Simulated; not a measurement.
# Rh4Mo2, a composed functional +U: a self-consistent calculation at fixed positions

Program: an electronic-structure code (development build), plane waves with its own PAW datasets. The cell is a known structure type with other elements put in, at an estimated volume. It was generated, and needn't be a real material.

## Input

Lengths are in Å, energies in eV and positions fractional. Keys for the starting density, mixing and convergence are left out.

```yaml
crystal:
  lattice:
    - [0.0, 3.325056, 3.325056]
    - [3.325056, 0.0, 3.325056]
    - [3.325056, 3.325056, 0.0]
  atoms:
    - { symbol: Rh, position: [0.625, 0.625, 0.625] }
    - { symbol: Rh, position: [0.125, 0.625, 0.625] }
    - { symbol: Rh, position: [0.625, 0.625, 0.125] }
    - { symbol: Rh, position: [0.625, 0.125, 0.625] }
    - { symbol: Mo, position: [0.0, 0.0, 0.0] }
    - { symbol: Mo, position: [0.25, 0.25, 0.25] }
kpoints:
  mp_grid: { grid: [5, 5, 5], shift: [0.0, 0.0, 0.0] }
magnetization:
  spin_polarized: false
scf:
  occupations: { method: fermi_dirac }
  lower_state_search: "off"
hamiltonian:
  pseudopotentials: { kind: paw }
  xc: { exchange: { pbe: 0.18, b88: 0.82 }, correlation: pbe }
  hubbard:
    projectors: all-electron-ortho-atomic
    sites: [{ species: Mo, l: d, u_eff: 0.89 }]
basis:
  ecutwfc: 420
```

## Result

- Free energy: -35597.8573 eV per cell, -5932.9762 eV per atom (its zero depends on the PAW datasets)
- Energy extrapolated to zero smearing: -35597.7583 eV per cell
- Valence electrons: 96
- k-points at the start of the run: 10
- Spin: not polarised

Electrons near each atom are the smooth valence density's integral over a sphere (radii in Å: Rh 1.40, Mo 1.40). The spheres may overlap, only waves up to 11 Å⁻¹ are summed, and the values aren't ionic charges.

| Atom | Electrons |
|---|---|
| Rh 1 | 17.50 |
| Rh 2 | 17.50 |
| Rh 3 | 17.50 |
| Rh 4 | 17.50 |
| Mo 5 | 12.94 |
| Mo 6 | 12.94 |

Eigenvalues of the Hubbard occupation matrices (for one spin):

- Mo 5 4d: 0.50 0.50 0.56 0.56 0.56
- Mo 6 4d: 0.50 0.50 0.56 0.56 0.56

Long-wave Fourier components of the smooth valence density, as its integral over the cell times exp(-iG·r), in electrons:

| h k l | d, Å | Re | Im |
|---|---|---|---|
| 1 1 1 | 3.839 | -8.32 | -8.32 |
| 0 0 1 | 3.839 | -8.32 | 8.32 |
| 0 1 0 | 3.839 | -8.32 | 8.32 |
| 1 0 0 | 3.839 | -8.32 | 8.32 |
| 1 1 2 | 2.351 | 11.3 | 0.00 |
| 1 -1 0 | 2.351 | 11.3 | 0.00 |
| 0 1 -1 | 2.351 | 11.3 | 0.00 |
| 1 0 -1 | 2.351 | 11.3 | 0.00 |
| 1 2 1 | 2.351 | 11.3 | 0.00 |
| 2 1 1 | 2.351 | 11.3 | 0.00 |
| 0 1 2 | 2.005 | 13.8 | 13.8 |
| 0 2 1 | 2.005 | 13.8 | 13.8 |
| 1 0 2 | 2.005 | 13.8 | 13.8 |
| 1 2 2 | 2.005 | 13.8 | -13.8 |

This state isn't known to be the ground state.
